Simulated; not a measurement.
# Hf6Si6Ni4, r2SCAN: a self-consistent calculation at fixed positions

Program: an electronic-structure code (development build), plane waves with its own PAW datasets. The cell is disordered. It was generated, and needn't be a real material.

## Input

Lengths are in Å, energies in eV and positions fractional. Keys for the starting density, mixing and convergence are left out.

```yaml
crystal:
  lattice:
    - [6.735149, 0.101959, 0.982477]
    - [0.467457, 6.002849, 1.141135]
    - [-0.183085, -0.323304, 6.7861]
  atoms:
    - { symbol: Hf, position: [0.711207, 0.64775, 0.693837] }
    - { symbol: Hf, position: [0.669495, 0.247028, 0.013945] }
    - { symbol: Si, position: [0.985752, 0.291892, 0.166858] }
    - { symbol: Si, position: [0.007348, 0.868752, 0.317519] }
    - { symbol: Si, position: [0.763063, 0.412499, 0.402149] }
    - { symbol: Si, position: [0.376133, 0.521736, 0.86011] }
    - { symbol: Si, position: [0.957342, 0.890222, 0.79029] }
    - { symbol: Si, position: [0.261208, 0.959064, 0.769465] }
    - { symbol: Ni, position: [0.044537, 0.506832, 0.867645] }
    - { symbol: Ni, position: [0.401872, 0.521901, 0.186932] }
    - { symbol: Ni, position: [0.916951, 0.259255, 0.688674] }
    - { symbol: Ni, position: [0.399853, 0.57118, 0.520737] }
    - { symbol: Hf, position: [0.350639, 0.953799, 0.12579] }
    - { symbol: Hf, position: [0.219379, 0.230492, 0.440447] }
    - { symbol: Hf, position: [0.584373, 0.118163, 0.627051] }
    - { symbol: Hf, position: [0.762453, 0.720409, 0.110467] }
kpoints:
  mp_grid: { grid: [3, 3, 3], shift: [0.0, 0.5, 0.0] }
magnetization:
  spin_polarized: false
scf:
  occupations: { method: fermi_dirac, width: 0.0467 }
  lower_state_search: "off"
hamiltonian:
  pseudopotentials: { kind: paw }
  xc: r2scan
basis:
  ecutwfc: 500
```

## Result

- Free energy: -121610.3505 eV per cell, -7600.6469 eV per atom (its zero depends on the PAW datasets)
- Energy extrapolated to zero smearing: -121610.3082 eV per cell
- Valence electrons: 252
- k-points at the start of the run: 14
- Spin: not polarised

Electrons near each atom are the smooth valence density's integral over a sphere (radii in Å: Hf 1.40, Si 1.40, Ni 1.38). The spheres may overlap, only waves up to 11 Å⁻¹ are summed, and the values aren't ionic charges.

| Atom | Electrons |
|---|---|
| Hf 1 | 24.29 |
| Hf 2 | 24.17 |
| Si 3 | 3.78 |
| Si 4 | 3.17 |
| Si 5 | 3.89 |
| Si 6 | 3.70 |
| Si 7 | 3.88 |
| Si 8 | 3.77 |
| Ni 9 | 17.97 |
| Ni 10 | 17.90 |
| Ni 11 | 18.18 |
| Ni 12 | 17.72 |
| Hf 13 | 24.09 |
| Hf 14 | 24.19 |
| Hf 15 | 24.16 |
| Hf 16 | 24.17 |

Long-wave Fourier components of the smooth valence density, as the integral over the cell of the density times exp(-iG·r), in electrons:

| h k l | d, Å | Re | Im |
|---|---|---|---|
| 1 0 0 | 6.725 | -34.7 | 19.7 |
| 0 0 1 | 6.697 | 7.41 | 12.5 |
| 0 1 0 | 6.038 | -24.0 | -19.5 |
| 1 0 1 | 5.008 | -34.4 | 45.1 |
| 0 1 1 | 4.793 | 15.0 | 12.5 |
| 1 1 0 | 4.741 | -22.7 | -15.5 |
| 1 0 -1 | 4.519 | 44.0 | 4.65 |
| 1 -1 0 | 4.280 | 1.71 | -0.65 |
| 0 1 -1 | 4.229 | -13.8 | 33.9 |
| 1 1 1 | 4.224 | -0.79 | -4.70 |
| 1 -1 -1 | 3.646 | -25.5 | 3.29 |
| 1 1 -1 | 3.591 | 3.05 | 8.73 |
| 1 -1 1 | 3.568 | -40.1 | -53.7 |
| 2 0 0 | 3.362 | -28.8 | 7.71 |

This state isn't known to be the ground state. Spin polarisation was switched off, and a magnetic state may lie much lower.
